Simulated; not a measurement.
# O2Er2Se, PBE0: a self-consistent calculation at fixed positions

Program: an electronic-structure code (development build), plane waves with its own PAW datasets. The cell matches entry 2310837 of the Crystallography Open Database, at 0.975 times its volume per atom.

## Input

Lengths are in Å, energies in eV and positions fractional. Keys for the starting density, mixing and convergence are left out.

```yaml
crystal:
  lattice:
    - [3.759553, 0.0, 0.0]
    - [-1.879776, 3.25587, 0.0]
    - [0.0, 0.0, 6.685302]
  atoms:
    - { symbol: O, position: [0.3333, 0.6667, 0.62] }
    - { symbol: O, position: [0.6667, 0.3333, 0.38] }
    - { symbol: Er, position: [0.3333, 0.6667, 0.29] }
    - { symbol: Er, position: [0.6667, 0.3333, 0.71] }
    - { symbol: Se, position: [0.0, 0.0, 0.0] }
kpoints:
  mp_grid: { grid: [3, 3, 2], shift: [0, 0, 0] }
magnetization:
  spin_polarized: false
scf:
  occupations: { method: fermi_dirac, width: 0.0125 }
hamiltonian:
  pseudopotentials: { kind: paw }
  xc: pbe0
basis:
  ecutwfc: 420
```

## Result

The hybrid ran on the mesh above. Its free energy and density were then corrected to a 6×6×3 mesh, by adding the change that a PBE run showed between the two meshes.

- Free energy: -30776.3840 eV per cell, -6155.2768 eV per atom (its zero depends on the PAW datasets)
- Valence electrons: 72
- k-points at the start of the run: 8
- Spin: not polarised

Electrons near each atom are the smooth valence density's integral over a sphere (radii in Å: O 0.95, Er 1.40, Se 1.40). The spheres may overlap, only waves up to 11 Å⁻¹ are summed, and the values aren't ionic charges.

| Atom | Electrons |
|---|---|
| O 1 | 5.77 |
| O 2 | 5.77 |
| Er 3 | 20.09 |
| Er 4 | 20.09 |
| Se 5 | 15.18 |

Long-wave Fourier components of the smooth valence density, as its integral over the cell times exp(-iG·r), in electrons:

| h k l | d, Å | Re | Im |
|---|---|---|---|
| 0 0 1 | 6.685 | -3.52 | 0.00 |
| 0 0 2 | 3.343 | -14.8 | 0.00 |
| 0 1 0 | 3.256 | -8.61 | 0.00 |
| 1 0 0 | 3.256 | -8.61 | 0.00 |
| 1 -1 0 | 3.256 | -8.63 | 0.00 |
| 0 1 1 | 2.927 | 36.2 | 0.00 |
| 0 1 -1 | 2.927 | -0.94 | 0.00 |
| 1 0 1 | 2.927 | -0.94 | 0.00 |
| 1 0 -1 | 2.927 | 36.2 | 0.00 |
| 1 -1 1 | 2.927 | 36.2 | 0.00 |
| 1 -1 -1 | 2.927 | -0.92 | 0.00 |
| 0 1 2 | 2.332 | 15.6 | 0.00 |
| 0 1 -2 | 2.332 | 22.8 | 0.00 |
| 1 0 2 | 2.332 | 22.8 | 0.00 |

A later search on this cell and these settings reached a state 199 meV per atom lower, so the state above isn't the ground state.
